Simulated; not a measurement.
# NdNi2In, r2SCAN: a self-consistent calculation at fixed positions

Program: an electronic-structure code (development build), plane waves with its own PAW datasets. The cell is a known structure type with other elements put in, then strained and with its atoms displaced. It was generated, and needn't be a real material.

## Input

Lengths are in Å, energies in eV and positions fractional. Keys for the starting density, mixing and convergence are left out.

```yaml
crystal:
  lattice:
    - [0.002984, 3.162813, 3.156153]
    - [3.204085, -0.041699, 3.200835]
    - [3.339627, 3.343038, -0.177241]
  atoms:
    - { symbol: Nd, position: [0.47043, 0.496228, 0.498862] }
    - { symbol: Ni, position: [0.234305, 0.21612, 0.274598] }
    - { symbol: Ni, position: [0.757325, 0.759034, 0.742273] }
    - { symbol: In, position: [0.007397, 0.003554, 0.005584] }
kpoints:
  mp_grid: { grid: [5, 5, 5], shift: [0.5, 0.0, 0.0] }
magnetization:
  spin_polarized: true
scf:
  occupations: { method: fermi_dirac }
hamiltonian:
  pseudopotentials: { kind: paw }
  xc: r2scan
basis:
  ecutwfc: 500
```

## Result

- Free energy: -24648.5603 eV per cell, -6162.1401 eV per atom (its zero depends on the PAW datasets)
- Energy extrapolated to zero smearing: -24648.5120 eV per cell
- Valence electrons: 63
- k-points at the start of the run: 63
- Spin: collinear
- Total spin moment of the cell: about 3.0 μB

Electrons near each atom are the smooth valence density's integral over a sphere (radii in Å: Nd 1.40, Ni 1.38, In 1.40). The spheres may overlap, only waves up to 11 Å⁻¹ are summed, and the values aren't ionic charges. The spin moments are the program's own, from other spheres that don't overlap.

| Atom | Electrons | Spin moment, μB |
|---|---|---|
| Nd 1 | 11.75 | 2.99 |
| Ni 2 | 17.61 | -0.08 |
| Ni 3 | 17.60 | -0.09 |
| In 4 | 11.60 | 0.00 |

Long-wave Fourier components of the smooth valence density, as its integral over the cell times exp(-iG·r), in electrons:

| h k l | d, Å | Re | Im |
|---|---|---|---|
| 0 0 1 | 3.966 | -2.56 | -0.23 |
| 0 1 0 | 3.754 | 4.67 | -0.08 |
| 1 1 1 | 3.690 | -2.33 | -2.85 |
| 1 0 0 | 3.686 | 2.97 | -1.88 |
| 0 1 1 | 3.266 | -13.0 | -0.97 |
| 1 0 1 | 3.266 | -13.2 | 1.49 |
| 1 1 0 | 3.260 | -12.5 | -1.96 |
| 0 1 -1 | 2.388 | 33.6 | 3.20 |
| 1 1 2 | 2.357 | 33.9 | 0.15 |
| 1 0 -1 | 2.353 | 33.5 | 2.58 |
| 1 -1 0 | 2.264 | 32.7 | -0.67 |
| 1 2 1 | 2.264 | 31.8 | 3.19 |
| 2 1 1 | 2.234 | 31.6 | 2.51 |
| 1 0 2 | 2.037 | 4.36 | -1.45 |

This state isn't known to be the ground state. An open f shell has many self-consistent states, and a run often ends in a higher one.
